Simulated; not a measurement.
# Ba4B2As4, r2SCAN: a self-consistent calculation at fixed positions

Program: an electronic-structure code (development build), plane waves with its own PAW datasets. The cell is a known structure type with other elements put in, at an estimated volume. It was generated, and needn't be a real material.

## Input

Lengths are in Å, energies in eV and positions fractional. Keys for the starting density, mixing and convergence are left out.

```yaml
crystal:
  lattice:
    - [4.399867, 0.0, 0.0]
    - [2.199933, -8.337873, 0.0]
    - [0.0, 0.0, -7.715336]
  atoms:
    - { symbol: Ba, position: [0.29573, 0.40854, 0.3946] }
    - { symbol: Ba, position: [0.70427, 0.59146, 0.8946] }
    - { symbol: Ba, position: [0.46203, 0.07594, 0.72941] }
    - { symbol: Ba, position: [0.53797, 0.92406, 0.22941] }
    - { symbol: B, position: [0.09416, 0.81168, 0.58027] }
    - { symbol: B, position: [0.90584, 0.18832, 0.08027] }
    - { symbol: As, position: [0.06019, 0.87962, 0.92981] }
    - { symbol: As, position: [0.93981, 0.12038, 0.42981] }
    - { symbol: As, position: [0.329, 0.342, 0.99993] }
    - { symbol: As, position: [0.671, 0.658, 0.49993] }
kpoints:
  mp_grid: { grid: [4, 2, 3], shift: [0.0, 0.5, 0.5] }
magnetization:
  spin_polarized: false
scf:
  occupations: { method: fermi_dirac }
  lower_state_search: "off"
hamiltonian:
  pseudopotentials: { kind: paw }
  xc: r2scan
basis:
  ecutwfc: 500
```

## Result

- Free energy: -43632.4940 eV per cell, -4363.2494 eV per atom (its zero depends on the PAW datasets)
- Energy extrapolated to zero smearing: -43632.4271 eV per cell
- Valence electrons: 106
- k-points at the start of the run: 8
- Spin: not polarised

Electrons near each atom are the smooth valence density's integral over a sphere (radii in Å: Ba 1.40, B 1.15, As 1.40). The spheres may overlap, only waves up to 11 Å⁻¹ are summed, and the values aren't ionic charges.

| Atom | Electrons |
|---|---|
| Ba 1 | 7.41 |
| Ba 2 | 7.41 |
| Ba 3 | 7.44 |
| Ba 4 | 7.44 |
| B 5 | 2.09 |
| B 6 | 2.09 |
| As 7 | 14.07 |
| As 8 | 14.07 |
| As 9 | 14.05 |
| As 10 | 14.05 |

Long-wave Fourier components of the smooth valence density, as its integral over the cell times exp(-iG·r), in electrons:

| h k l | d, Å | Re | Im |
|---|---|---|---|
| 0 1 0 | 8.338 | 8.12 | 0.00 |
| 0 1 1 | 5.663 | -8.26 | -2.74 |
| 0 1 -1 | 5.663 | 8.26 | -2.74 |
| 1 0 0 | 4.254 | 0.28 | 0.00 |
| 1 1 0 | 4.254 | 0.28 | 0.00 |
| 0 2 0 | 4.169 | -0.27 | 0.00 |
| 0 0 2 | 3.858 | 33.0 | 22.3 |
| 1 0 1 | 3.725 | 1.13 | -18.8 |
| 1 0 -1 | 3.725 | -1.13 | -18.8 |
| 1 1 1 | 3.725 | -1.13 | 18.8 |
| 1 1 -1 | 3.725 | 1.13 | 18.8 |
| 0 2 1 | 3.668 | 1.93 | 33.8 |
| 0 2 -1 | 3.668 | -1.93 | 33.8 |
| 0 1 2 | 3.501 | -10.6 | 2.40 |

This state isn't known to be the ground state.
